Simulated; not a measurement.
# CaMgC2O6, PBE: a self-consistent calculation at fixed positions

Program: an electronic-structure code (development build), plane waves with its own PAW datasets. The cell is strained, with displaced atoms. It was generated, and needn't be a real material.

## Input

Lengths are in Å, energies in eV and positions fractional. Keys for the starting density, mixing and convergence are left out.

```yaml
crystal:
  lattice:
    - [2.397394, 4.186143, 0.003091]
    - [-2.410177, 4.193523, 0.005273]
    - [0.001853, -2.787892, 5.301947]
  atoms:
    - { symbol: Ca, position: [0.462573, 0.568885, 0.510826] }
    - { symbol: Mg, position: [0.996178, 0.948592, 0.973655] }
    - { symbol: C, position: [0.268389, 0.218847, 0.780802] }
    - { symbol: C, position: [0.735149, 0.745867, 0.216906] }
    - { symbol: O, position: [0.500128, 0.981651, 0.789086] }
    - { symbol: O, position: [0.309445, 0.517299, 0.802449] }
    - { symbol: O, position: [0.983345, 0.287332, 0.807886] }
    - { symbol: O, position: [0.476432, 0.981337, 0.22779] }
    - { symbol: O, position: [0.739883, 0.501874, 0.229575] }
    - { symbol: O, position: [0.971175, 0.758711, 0.18636] }
kpoints:
  mp_grid: { grid: [5, 5, 4], shift: [0.0, 0.0, 0.5] }
magnetization:
  spin_polarized: false
scf:
  occupations: { method: fermi_dirac }
  lower_state_search: "off"
hamiltonian:
  pseudopotentials: { kind: paw }
  xc: pbe
basis:
  ecutwfc: 420
```

## Result

- Free energy: -7650.1465 eV per cell, -765.0146 eV per atom (its zero depends on the PAW datasets)
- Energy extrapolated to zero smearing: -7650.1465 eV per cell
- Valence electrons: 64
- k-points at the start of the run: 50
- Spin: not polarised

Electrons near each atom are the smooth valence density's integral over a sphere (radii in Å: Ca 1.40, Mg 1.40, C 1.06, O 0.95). The spheres may overlap, only waves up to 11 Å⁻¹ are summed, and the values aren't ionic charges.

| Atom | Electrons |
|---|---|
| Ca 1 | 8.65 |
| Mg 2 | 9.49 |
| C 3 | 6.05 |
| C 4 | 6.90 |
| O 5 | 6.29 |
| O 6 | 5.78 |
| O 7 | 5.93 |
| O 8 | 6.14 |
| O 9 | 6.13 |
| O 10 | 6.09 |

Long-wave Fourier components of the smooth valence density, as the integral over the cell of the density times exp(-iG·r), in electrons:

| h k l | d, Å | Re | Im |
|---|---|---|---|
| 0 0 1 | 5.305 | 10.6 | 1.49 |
| 1 1 -1 | 4.050 | -0.87 | 0.90 |
| 0 1 0 | 4.041 | 0.55 | 7.43 |
| 1 0 0 | 4.029 | -1.62 | -0.42 |
| 1 1 0 | 3.710 | 0.35 | -1.59 |
| 0 1 -1 | 3.695 | -0.31 | 0.34 |
| 1 0 -1 | 3.689 | 1.18 | 1.74 |
| 0 1 1 | 2.883 | 21.8 | 0.61 |
| 1 1 -2 | 2.882 | 20.3 | 2.70 |
| 1 0 1 | 2.877 | 24.8 | 0.70 |
| 0 0 2 | 2.652 | -12.9 | 3.46 |
| 1 1 1 | 2.537 | -1.41 | 6.50 |
| 0 1 -2 | 2.529 | -4.41 | 1.46 |
| 1 0 -2 | 2.529 | 0.56 | -3.11 |

This state isn't known to be the ground state.
